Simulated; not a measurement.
# Y3SiHf3Ga2, LDA with spin-orbit coupling: a self-consistent calculation at fixed positions

Program: an electronic-structure code (development build), plane waves with its own PAW datasets. The cell is a known structure type with other elements put in, at an estimated volume. It was generated, and needn't be a real material.

## Input

Lengths are in Å, energies in eV and positions fractional. Keys for the starting density, mixing and convergence are left out.

```yaml
crystal:
  lattice:
    - [3.674799, 6.364933, 0.0]
    - [-3.674799, 6.364933, 0.0]
    - [0.0, 0.0, 4.478176]
  atoms:
    - { symbol: "Y", position: [0.568, 0.432, 0.5] }
    - { symbol: "Y", position: [0.432, 0.0, 0.5] }
    - { symbol: "Y", position: [0.0, 0.568, 0.5] }
    - { symbol: Si, position: [0.0, 0.0, 0.5] }
    - { symbol: Hf, position: [0.242, 0.758, 0.0] }
    - { symbol: Hf, position: [0.758, 0.0, 0.0] }
    - { symbol: Hf, position: [0.0, 0.242, 0.0] }
    - { symbol: Ga, position: [0.3333, 0.3334, 0.0] }
    - { symbol: Ga, position: [0.6667, 0.6666, 0.0] }
kpoints:
  mp_grid: { grid: [3, 3, 4], shift: [0.0, 0.0, 0.0] }
magnetization:
  noncollinear: true
  spin_orbit: true
scf:
  occupations: { method: fermi_dirac }
hamiltonian:
  pseudopotentials: { kind: paw_fr }
  xc: lda
basis:
  ecutwfc: 420
```

## Result

- Free energy: -65749.0571 eV per cell, -7305.4508 eV per atom (its zero depends on the PAW datasets)
- Energy extrapolated to zero smearing: -65748.8516 eV per cell
- Valence electrons: 141
- k-points at the start of the run: 12
- Spin: spinor wavefunctions, with every site's spin moment under 0.01 μB

Electrons near each atom are the smooth valence density's integral over a sphere (radii in Å: Y 1.40, Si 1.40, Hf 1.40, Ga 1.40). The spheres may overlap, only waves up to 11 Å⁻¹ are summed, and the values aren't ionic charges.

| Atom | Electrons |
|---|---|
| Y 1 | 8.88 |
| Y 2 | 8.88 |
| Y 3 | 8.88 |
| Si 4 | 3.33 |
| Hf 5 | 23.96 |
| Hf 6 | 23.96 |
| Hf 7 | 23.96 |
| Ga 8 | 12.21 |
| Ga 9 | 12.21 |

Long-wave Fourier components of the smooth valence density, as its integral over the cell times exp(-iG·r), in electrons:

| h k l | d, Å | Re | Im |
|---|---|---|---|
| 0 1 0 | 6.365 | 9.58 | 0.00 |
| 1 1 0 | 6.365 | 9.59 | 0.00 |
| 1 0 0 | 6.365 | 9.59 | 0.00 |
| 0 0 1 | 4.478 | 60.7 | 0.00 |
| 1 2 0 | 3.675 | -2.94 | 26.8 |
| 1 -1 0 | 3.675 | -2.94 | 26.8 |
| 2 1 0 | 3.675 | -2.94 | -26.8 |
| 0 1 1 | 3.663 | 14.9 | 0.00 |
| 0 1 -1 | 3.663 | 14.9 | 0.00 |
| 1 1 1 | 3.663 | 14.9 | 0.00 |
| 1 1 -1 | 3.663 | 14.9 | 0.00 |
| 1 0 1 | 3.663 | 14.9 | 0.00 |
| 1 0 -1 | 3.663 | 14.9 | 0.00 |
| 0 2 0 | 3.183 | -13.0 | 0.00 |

This state isn't known to be the ground state.
